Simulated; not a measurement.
# Pt4Ge4, r2SCAN: a self-consistent calculation at fixed positions

Program: an electronic-structure code (development build), plane waves with its own PAW datasets. The cell matches entry 9008939 of the Crystallography Open Database, at 1.003 times its volume per atom.

## Input

Lengths are in Å, energies in eV and positions fractional. Keys for the starting density, mixing and convergence are left out.

```yaml
crystal:
  lattice:
    - [6.093982, 0.0, 0.0]
    - [0.0, 5.737632, 0.0]
    - [0.0, 0.0, 3.704636]
  atoms:
    - { symbol: Pt, position: [0.195, 0.01, 0.25] }
    - { symbol: Pt, position: [0.805, 0.99, 0.75] }
    - { symbol: Pt, position: [0.695, 0.49, 0.75] }
    - { symbol: Pt, position: [0.305, 0.51, 0.25] }
    - { symbol: Ge, position: [0.59, 0.195, 0.25] }
    - { symbol: Ge, position: [0.41, 0.805, 0.75] }
    - { symbol: Ge, position: [0.09, 0.305, 0.75] }
    - { symbol: Ge, position: [0.91, 0.695, 0.25] }
kpoints:
  mp_grid: { grid: [3, 3, 5], shift: [0.0, 0.0, 0.0] }
magnetization:
  spin_polarized: false
scf:
  occupations: { method: fermi_dirac }
  lower_state_search: "off"
hamiltonian:
  pseudopotentials: { kind: paw }
  xc: r2scan
basis:
  ecutwfc: 500
```

## Result

- Free energy: -67362.4592 eV per cell, -8420.3074 eV per atom (its zero depends on the PAW datasets)
- Energy extrapolated to zero smearing: -67362.4260 eV per cell
- Valence electrons: 128
- k-points at the start of the run: 12
- Spin: not polarised

Electrons near each atom are the smooth valence density's integral over a sphere (radii in Å: Pt 1.40, Ge 1.40). The spheres may overlap, only waves up to 11 Å⁻¹ are summed, and the values aren't ionic charges.

| Atom | Electrons |
|---|---|
| Pt 1 | 17.24 |
| Pt 2 | 17.24 |
| Pt 3 | 17.24 |
| Pt 4 | 17.24 |
| Ge 5 | 13.19 |
| Ge 6 | 13.19 |
| Ge 7 | 13.19 |
| Ge 8 | 13.19 |

Long-wave Fourier components of the smooth valence density, as its integral over the cell times exp(-iG·r), in electrons:

| h k l | d, Å | Re | Im |
|---|---|---|---|
| 1 1 0 | 4.177 | 5.66 | 0.00 |
| 1 -1 0 | 4.177 | 5.66 | 0.00 |
| 1 0 1 | 3.166 | -21.6 | 0.00 |
| 1 0 -1 | 3.166 | 21.6 | 0.00 |
| 2 0 0 | 3.047 | -17.5 | 0.00 |
| 0 2 0 | 2.869 | 12.5 | 0.00 |
| 1 1 1 | 2.772 | 28.4 | 0.00 |
| 1 1 -1 | 2.772 | -28.4 | 0.00 |
| 1 -1 1 | 2.772 | -28.4 | 0.00 |
| 1 -1 -1 | 2.772 | 28.4 | 0.00 |
| 2 1 0 | 2.691 | -32.3 | 0.00 |
| 2 -1 0 | 2.691 | 32.3 | 0.00 |
| 1 2 0 | 2.596 | 7.68 | 0.00 |
| 1 -2 0 | 2.596 | -7.68 | 0.00 |

This state isn't known to be the ground state.
